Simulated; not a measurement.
# ZrCo3B2, PBE: a self-consistent calculation at fixed positions

Program: an electronic-structure code (development build), plane waves with its own PAW datasets. The cell matches entry 1510632 of the Crystallography Open Database, at 0.976 times its volume per atom.

## Input

Lengths are in Å, energies in eV and positions fractional. Keys for the starting density, mixing and convergence are left out.

```yaml
crystal:
  lattice:
    - [2.411859, 4.177461, 0.0]
    - [-2.411859, 4.177461, 0.0]
    - [0.0, 0.0, 3.01842]
  atoms:
    - { symbol: Zr, position: [0.0, 0.0, 0.0] }
    - { symbol: Co, position: [0.5, 0.5, 0.5] }
    - { symbol: Co, position: [0.5, 0.0, 0.5] }
    - { symbol: Co, position: [0.0, 0.5, 0.5] }
    - { symbol: B, position: [0.3333, 0.3334, 0.0] }
    - { symbol: B, position: [0.6666, 0.6667, 0.0] }
kpoints:
  mp_grid: { grid: [4, 4, 6], shift: [0.0, 0.0, 0.5] }
magnetization:
  spin_polarized: false
scf:
  occupations: { method: fermi_dirac }
  lower_state_search: "off"
hamiltonian:
  pseudopotentials: { kind: paw }
  xc: pbe
basis:
  ecutwfc: 420
```

## Result

- Free energy: -19877.5712 eV per cell, -3312.9285 eV per atom (its zero depends on the PAW datasets)
- Energy extrapolated to zero smearing: -19877.5103 eV per cell
- Valence electrons: 69
- k-points at the start of the run: 21
- Spin: not polarised

Electrons near each atom are the smooth valence density's integral over a sphere (radii in Å: Zr 1.40, Co 1.39, B 1.15). The spheres may overlap, only waves up to 11 Å⁻¹ are summed, and the values aren't ionic charges.

| Atom | Electrons |
|---|---|
| Zr 1 | 10.06 |
| Co 2 | 17.63 |
| Co 3 | 17.63 |
| Co 4 | 17.63 |
| B 5 | 3.22 |
| B 6 | 3.22 |

Long-wave Fourier components of the smooth valence density, as its integral over the cell times exp(-iG·r), in electrons:

| h k l | d, Å | Re | Im |
|---|---|---|---|
| 0 1 0 | 4.178 | -8.37 | 0.00 |
| 1 0 0 | 4.178 | -8.37 | 0.00 |
| 1 1 0 | 4.178 | -8.36 | 0.00 |
| 0 0 1 | 3.018 | -29.3 | 0.00 |
| 0 1 1 | 2.447 | 14.7 | 0.00 |
| 0 1 -1 | 2.447 | 14.7 | 0.00 |
| 1 0 1 | 2.447 | 14.7 | 0.00 |
| 1 0 -1 | 2.447 | 14.7 | 0.00 |
| 1 1 1 | 2.447 | 14.7 | 0.00 |
| 1 1 -1 | 2.447 | 14.7 | 0.00 |
| 1 -1 0 | 2.412 | -4.96 | 0.00 |
| 1 2 0 | 2.412 | -4.96 | 0.00 |
| 2 1 0 | 2.412 | -4.96 | 0.00 |
| 0 2 0 | 2.089 | 32.4 | 0.00 |

This state isn't known to be the ground state.
